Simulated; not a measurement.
# Ga14Cs2, a composed functional: a self-consistent calculation at fixed positions

Program: an electronic-structure code (development build), plane waves with its own PAW datasets. The cell is a slab in vacuum. It was generated, and needn't be a real material.

## Input

Lengths are in Å, energies in eV and positions fractional. Keys for the starting density, mixing and convergence are left out.

```yaml
crystal:
  lattice:
    - [6.5152, 0.0, 0.0]
    - [-3.807077, 13.663777, 0.0]
    - [0.0, 0.0, 19.68425759]
  atoms:
    - { symbol: Ga, position: [0.471216, 0.317145, 0.56321527] }
    - { symbol: Ga, position: [0.882672, 0.375511, 0.43991161] }
    - { symbol: Ga, position: [0.535641, 0.062568, 0.4428955] }
    - { symbol: Ga, position: [0.834248, 0.634538, 0.55337096] }
    - { symbol: Ga, position: [0.314534, 0.192944, 0.44955146] }
    - { symbol: Ga, position: [0.061596, 0.510258, 0.5481261] }
    - { symbol: Ga, position: [0.478215, 0.502152, 0.55544419] }
    - { symbol: Ga, position: [0.523078, 0.008724, 0.56818285] }
    - { symbol: Ga, position: [0.880185, 0.192685, 0.45328767] }
    - { symbol: Ga, position: [0.836283, 0.679848, 0.43181715] }
    - { symbol: Cs, position: [0.406708, 0.764113, 0.50448753] }
    - { symbol: Cs, position: [0.988093, 0.942503, 0.49273169] }
    - { symbol: Ga, position: [0.129806, 0.199587, 0.5618957] }
    - { symbol: Ga, position: [0.864625, 0.313203, 0.5578468] }
    - { symbol: Ga, position: [0.244295, 0.500043, 0.43998911] }
    - { symbol: Ga, position: [0.498152, 0.381191, 0.44479233] }
kpoints:
  mp_grid: { grid: [3, 2, 1], shift: [0.0, 0.5, 0.0] }
magnetization:
  spin_polarized: false
scf:
  occupations: { method: cold, width: 0.0232 }
  lower_state_search: "off"
hamiltonian:
  pseudopotentials: { kind: paw }
  xc: { exchange: { b88: 0.81, slater: 0.19 }, correlation: pbe }
efield:
  axis: 3
  dipole_correction: true
basis:
  ecutwfc: 420
```

## Result

- Free energy: -64063.0937 eV per cell, -4003.9434 eV per atom (its zero depends on the PAW datasets)
- Energy extrapolated to zero smearing: -64063.0937 eV per cell
- Valence electrons: 200
- k-points at the start of the run: 3
- Spin: not polarised

Electrons near each atom are the smooth valence density's integral over a sphere (radii in Å: Ga 1.40, Cs 1.40). The spheres may overlap, only waves up to 11 Å⁻¹ are summed, and the values aren't ionic charges.

| Atom | Electrons |
|---|---|
| Ga 1 | 12.07 |
| Ga 2 | 12.05 |
| Ga 3 | 11.94 |
| Ga 4 | 11.96 |
| Ga 5 | 11.94 |
| Ga 6 | 11.95 |
| Ga 7 | 11.93 |
| Ga 8 | 11.66 |
| Ga 9 | 11.98 |
| Ga 10 | 11.69 |
| Cs 11 | 6.69 |
| Cs 12 | 6.70 |
| Ga 13 | 12.00 |
| Ga 14 | 11.99 |
| Ga 15 | 11.95 |
| Ga 16 | 12.02 |

Long-wave Fourier components of the smooth valence density, as its integral over the cell times exp(-iG·r), in electrons:

| h k l | d, Å | Re | Im |
|---|---|---|---|
| 0 0 1 | 19.684 | -186 | 0.63 |
| 0 1 0 | 13.664 | -34.6 | -49.2 |
| 0 1 1 | 11.225 | 31.6 | 43.7 |
| 0 1 -1 | 11.225 | 32.3 | 46.9 |
| 0 0 2 | 9.842 | 146 | -0.94 |
| 0 1 2 | 7.986 | -23.0 | -30.9 |
| 0 1 -2 | 7.986 | -25.8 | -38.2 |
| 0 2 0 | 6.832 | 2.56 | -8.63 |
| 0 0 3 | 6.561 | -90.8 | 0.75 |
| 0 2 1 | 6.454 | -3.94 | 10.7 |
| 0 2 -1 | 6.454 | -0.60 | 5.19 |
| 1 -1 0 | 6.391 | -3.76 | -7.03 |
| 1 0 0 | 6.276 | -5.23 | 6.77 |
| 1 -1 1 | 6.079 | 2.95 | 6.83 |

This state isn't known to be the ground state.
